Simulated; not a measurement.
# Br4Be2, r2SCAN: a self-consistent calculation at fixed positions

Program: an electronic-structure code (development build), plane waves with its own PAW datasets. The cell is strained, with displaced atoms. It was generated, and needn't be a real material.

## Input

Lengths are in Å, energies in eV and positions fractional. Keys for the starting density, mixing and convergence are left out.

```yaml
crystal:
  lattice:
    - [-0.002145, 0.005338, 5.408177]
    - [5.433772, -0.005071, -0.002155]
    - [2.713222, 5.07441, -2.700156]
  atoms:
    - { symbol: Br, position: [0.124739, 0.063476, 0.227556] }
    - { symbol: Br, position: [0.894956, 0.866529, 0.82708] }
    - { symbol: Br, position: [0.401913, 0.304919, 0.780948] }
    - { symbol: Br, position: [0.595944, 0.62992, 0.256334] }
    - { symbol: Be, position: [0.255333, 0.028701, 0.015577] }
    - { symbol: Be, position: [0.746209, 0.02872, 0.963071] }
kpoints:
  mp_grid: { grid: [4, 4, 4], shift: [0.5, 0.5, 0.0] }
magnetization:
  spin_polarized: false
scf:
  occupations: { method: fermi_dirac }
  lower_state_search: "off"
hamiltonian:
  pseudopotentials: { kind: paw }
  xc: r2scan
basis:
  ecutwfc: 500
```

## Result

- Free energy: -11362.8555 eV per cell, -1893.8092 eV per atom (its zero depends on the PAW datasets)
- Energy extrapolated to zero smearing: -11362.8555 eV per cell
- Valence electrons: 32
- k-points at the start of the run: 32
- Spin: not polarised

Electrons near each atom are the smooth valence density's integral over a sphere (radii in Å: Br 1.40, Be 1.31). The spheres may overlap, only waves up to 11 Å⁻¹ are summed, and the values aren't ionic charges.

| Atom | Electrons |
|---|---|
| Br 1 | 6.40 |
| Br 2 | 6.37 |
| Br 3 | 6.34 |
| Br 4 | 6.15 |
| Be 5 | 2.83 |
| Be 6 | 2.98 |

Long-wave Fourier components of the smooth valence density, as its integral over the cell times exp(-iG·r), in electrons:

| h k l | d, Å | Re | Im |
|---|---|---|---|
| 0 0 1 | 5.080 | 6.29 | -0.62 |
| 0 1 0 | 4.795 | 4.97 | 0.41 |
| 0 1 1 | 4.788 | 7.25 | 0.44 |
| 1 0 0 | 4.778 | -0.81 | -0.43 |
| 1 0 -1 | 4.770 | 2.54 | 0.06 |
| 1 -1 -1 | 3.835 | 0.86 | -0.09 |
| 1 1 0 | 3.832 | 1.32 | 0.17 |
| 1 -1 0 | 3.064 | 11.1 | -2.71 |
| 1 1 1 | 3.059 | -11.2 | -0.47 |
| 1 1 -1 | 3.059 | 11.5 | 3.79 |
| 1 -1 -2 | 3.057 | -9.74 | -0.47 |
| 0 1 -1 | 2.876 | 0.27 | -0.27 |
| 1 0 1 | 2.873 | 0.37 | 0.07 |
| 0 1 2 | 2.872 | -1.01 | 0.49 |

This state isn't known to be the ground state.
